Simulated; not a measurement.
# AgBi2Au, PBE with spin-orbit coupling: a self-consistent calculation at fixed positions

Program: an electronic-structure code (development build), plane waves with its own PAW datasets. The cell is a known structure type with other elements put in, then strained and with its atoms displaced. It was generated, and needn't be a real material.

## Input

Lengths are in Å, energies in eV and positions fractional. Keys for the starting density, mixing and convergence are left out.

```yaml
crystal:
  lattice:
    - [0.028365, 3.540243, 3.600506]
    - [3.628675, -0.018639, 3.64751]
    - [3.618009, 3.576581, -0.007972]
  atoms:
    - { symbol: Ag, position: [0.027402, 0.940542, 0.007479] }
    - { symbol: Bi, position: [0.216793, 0.27454, 0.267113] }
    - { symbol: Bi, position: [0.700554, 0.782527, 0.686381] }
    - { symbol: Au, position: [0.477137, 0.510488, 0.485175] }
kpoints:
  mp_grid: { grid: [5, 4, 4], shift: [0.0, 0.0, 0.0] }
magnetization:
  noncollinear: true
  spin_orbit: true
scf:
  occupations: { method: fermi_dirac }
hamiltonian:
  pseudopotentials: { kind: paw_fr }
  xc: pbe
basis:
  ecutwfc: 420
```

## Result

- Free energy: -45655.6083 eV per cell, -11413.9021 eV per atom (its zero depends on the PAW datasets)
- Energy extrapolated to zero smearing: -45655.5873 eV per cell
- Valence electrons: 68
- k-points at the start of the run: 42
- Spin: spinor wavefunctions, with every site's spin moment under 0.01 μB

Electrons near each atom are the smooth valence density's integral over a sphere (radii in Å: Ag 1.40, Bi 1.40, Au 1.40). The spheres may overlap, only waves up to 11 Å⁻¹ are summed, and the values aren't ionic charges.

| Atom | Electrons |
|---|---|
| Ag 1 | 18.07 |
| Bi 2 | 12.87 |
| Bi 3 | 12.89 |
| Au 4 | 17.81 |

Long-wave Fourier components of the smooth valence density, as its integral over the cell times exp(-iG·r), in electrons:

| h k l | d, Å | Re | Im |
|---|---|---|---|
| 0 1 0 | 4.188 | 0.02 | 6.43 |
| 0 0 1 | 4.172 | -4.61 | -2.84 |
| 1 1 1 | 4.159 | 6.16 | 1.13 |
| 1 0 0 | 4.115 | -0.56 | -4.94 |
| 1 1 0 | 3.627 | 8.61 | 2.38 |
| 0 1 1 | 3.609 | 8.61 | 5.53 |
| 1 0 1 | 3.567 | 10.4 | -6.94 |
| 1 2 1 | 2.572 | 32.3 | 7.27 |
| 0 1 -1 | 2.563 | 31.8 | -1.02 |
| 1 0 -1 | 2.545 | 33.3 | 0.54 |
| 1 1 2 | 2.543 | 30.8 | 7.79 |
| 1 -1 0 | 2.531 | 30.5 | 1.74 |
| 2 1 1 | 2.524 | 30.9 | 8.45 |
| 1 2 0 | 2.198 | -0.24 | 5.02 |

This state isn't known to be the ground state.
